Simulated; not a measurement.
# O8Cd4Sn2, r2SCAN: a self-consistent calculation at fixed positions

Program: an electronic-structure code (development build), plane waves with its own PAW datasets. The cell is disordered. It was generated, and needn't be a real material.

## Input

Lengths are in Å, energies in eV and positions fractional. Keys for the starting density, mixing and convergence are left out.

```yaml
crystal:
  lattice:
    - [6.209457, 0.738919, -1.245952]
    - [0.930664, 5.153491, -1.226771]
    - [0.93469, -0.066419, 6.176652]
  atoms:
    - { symbol: O, position: [0.652201, 0.958912, 0.133521] }
    - { symbol: O, position: [0.21199, 0.783199, 0.643503] }
    - { symbol: O, position: [0.423657, 0.809429, 0.121012] }
    - { symbol: O, position: [0.321228, 0.613398, 0.879507] }
    - { symbol: Cd, position: [0.550315, 0.824185, 0.732029] }
    - { symbol: Cd, position: [0.442987, 0.348967, 0.432518] }
    - { symbol: Cd, position: [0.123702, 0.044669, 0.383129] }
    - { symbol: Cd, position: [0.731514, 0.264086, 0.816457] }
    - { symbol: Sn, position: [0.183679, 0.215618, 0.997044] }
    - { symbol: Sn, position: [0.00439, 0.542749, 0.692759] }
    - { symbol: O, position: [0.09324, 0.598192, 0.293432] }
    - { symbol: O, position: [0.790473, 0.425165, 0.387369] }
    - { symbol: O, position: [0.820599, 0.870577, 0.400116] }
    - { symbol: O, position: [0.928858, 0.965908, 0.051803] }
kpoints:
  mp_grid: { grid: [3, 4, 3], shift: [0.5, 0.5, 0.5] }
magnetization:
  spin_polarized: false
scf:
  occupations: { method: cold, width: 0.01 }
  lower_state_search: "off"
hamiltonian:
  pseudopotentials: { kind: paw }
  xc: r2scan
basis:
  ecutwfc: 500
```

## Result

- Free energy: -49673.5689 eV per cell, -3548.1121 eV per atom (its zero depends on the PAW datasets)
- Energy extrapolated to zero smearing: -49673.5689 eV per cell
- Valence electrons: 156
- k-points at the start of the run: 18
- Spin: not polarised

Electrons near each atom are the smooth valence density's integral over a sphere (radii in Å: O 0.95, Cd 1.40, Sn 1.40). The spheres may overlap, only waves up to 11 Å⁻¹ are summed, and the values aren't ionic charges.

| Atom | Electrons |
|---|---|
| O 1 | 5.30 |
| O 2 | 5.57 |
| O 3 | 5.40 |
| O 4 | 5.43 |
| Cd 5 | 18.70 |
| Cd 6 | 18.59 |
| Cd 7 | 18.72 |
| Cd 8 | 18.61 |
| Sn 9 | 12.10 |
| Sn 10 | 12.18 |
| O 11 | 5.44 |
| O 12 | 5.45 |
| O 13 | 5.31 |
| O 14 | 5.44 |

Long-wave Fourier components of the smooth valence density, as the integral over the cell of the density times exp(-iG·r), in electrons:

| h k l | d, Å | Re | Im |
|---|---|---|---|
| 0 0 1 | 6.107 | -13.2 | 12.0 |
| 1 0 0 | 6.031 | -2.00 | -5.23 |
| 0 1 0 | 4.980 | 8.13 | -7.13 |
| 1 1 0 | 4.642 | 6.65 | -4.71 |
| 1 0 1 | 4.337 | -16.8 | -5.56 |
| 0 1 -1 | 4.318 | 17.6 | 12.1 |
| 1 0 -1 | 4.247 | 15.9 | 17.9 |
| 1 1 -1 | 4.054 | -11.1 | -5.36 |
| 0 1 1 | 3.522 | 0.77 | -12.4 |
| 1 1 1 | 3.418 | 3.91 | -8.34 |
| 1 -1 0 | 3.348 | -0.97 | 4.76 |
| 1 -1 1 | 3.140 | -25.5 | -9.41 |
| 0 0 2 | 3.054 | -9.24 | 25.3 |
| 2 1 0 | 3.050 | -5.56 | -1.35 |

This state isn't known to be the ground state.
